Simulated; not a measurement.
# ThNi2, PBE: a self-consistent calculation at fixed positions

Program: an electronic-structure code (development build), plane waves with its own PAW datasets. The cell is a known structure type with other elements put in, at an estimated volume. It was generated, and needn't be a real material.

## Input

Lengths are in Å, energies in eV and positions fractional. Keys for the starting density, mixing and convergence are left out.

```yaml
crystal:
  lattice:
    - [2.108348, 3.651764, 0.0]
    - [-2.108348, 3.651764, 0.0]
    - [0.0, 0.0, 3.32897]
  atoms:
    - { symbol: Th, position: [0.0, 0.0, 0.0] }
    - { symbol: Ni, position: [0.3333, 0.3334, 0.5] }
    - { symbol: Ni, position: [0.6666, 0.6667, 0.5] }
kpoints:
  mp_grid: { grid: [5, 5, 5], shift: [0.0, 0.0, 0.5] }
magnetization:
  spin_polarized: false
scf:
  occupations: { method: gaussian, width: 0.2157 }
  lower_state_search: "off"
hamiltonian:
  pseudopotentials: { kind: paw }
  xc: pbe
basis:
  ecutwfc: 420
```

## Result

- Free energy: -24914.1883 eV per cell, -8304.7294 eV per atom (its zero depends on the PAW datasets)
- Energy extrapolated to zero smearing: -24914.1412 eV per cell
- Valence electrons: 48
- k-points at the start of the run: 27
- Spin: not polarised

Electrons near each atom are the smooth valence density's integral over a sphere (radii in Å: Th 1.40, Ni 1.38). The spheres may overlap, only waves up to 11 Å⁻¹ are summed, and the values aren't ionic charges.

| Atom | Electrons |
|---|---|
| Th 1 | 8.67 |
| Ni 2 | 17.92 |
| Ni 3 | 17.92 |

Long-wave Fourier components of the smooth valence density, as its integral over the cell times exp(-iG·r), in electrons:

| h k l | d, Å | Re | Im |
|---|---|---|---|
| 0 1 0 | 3.652 | -9.40 | 0.00 |
| 1 0 0 | 3.652 | -9.40 | 0.00 |
| 1 1 0 | 3.652 | -9.40 | 0.00 |
| 0 0 1 | 3.329 | -24.0 | 0.00 |
| 0 1 1 | 2.460 | 14.5 | 0.00 |
| 0 1 -1 | 2.460 | 14.5 | 0.00 |
| 1 0 1 | 2.460 | 14.5 | 0.00 |
| 1 0 -1 | 2.460 | 14.5 | 0.00 |
| 1 1 1 | 2.460 | 14.5 | 0.00 |
| 1 1 -1 | 2.460 | 14.5 | 0.00 |
| 1 -1 0 | 2.108 | 23.1 | 0.01 |
| 1 2 0 | 2.108 | 23.1 | -0.01 |
| 2 1 0 | 2.108 | 23.1 | 0.01 |
| 0 2 0 | 1.826 | -9.11 | 0.01 |

This state isn't known to be the ground state.
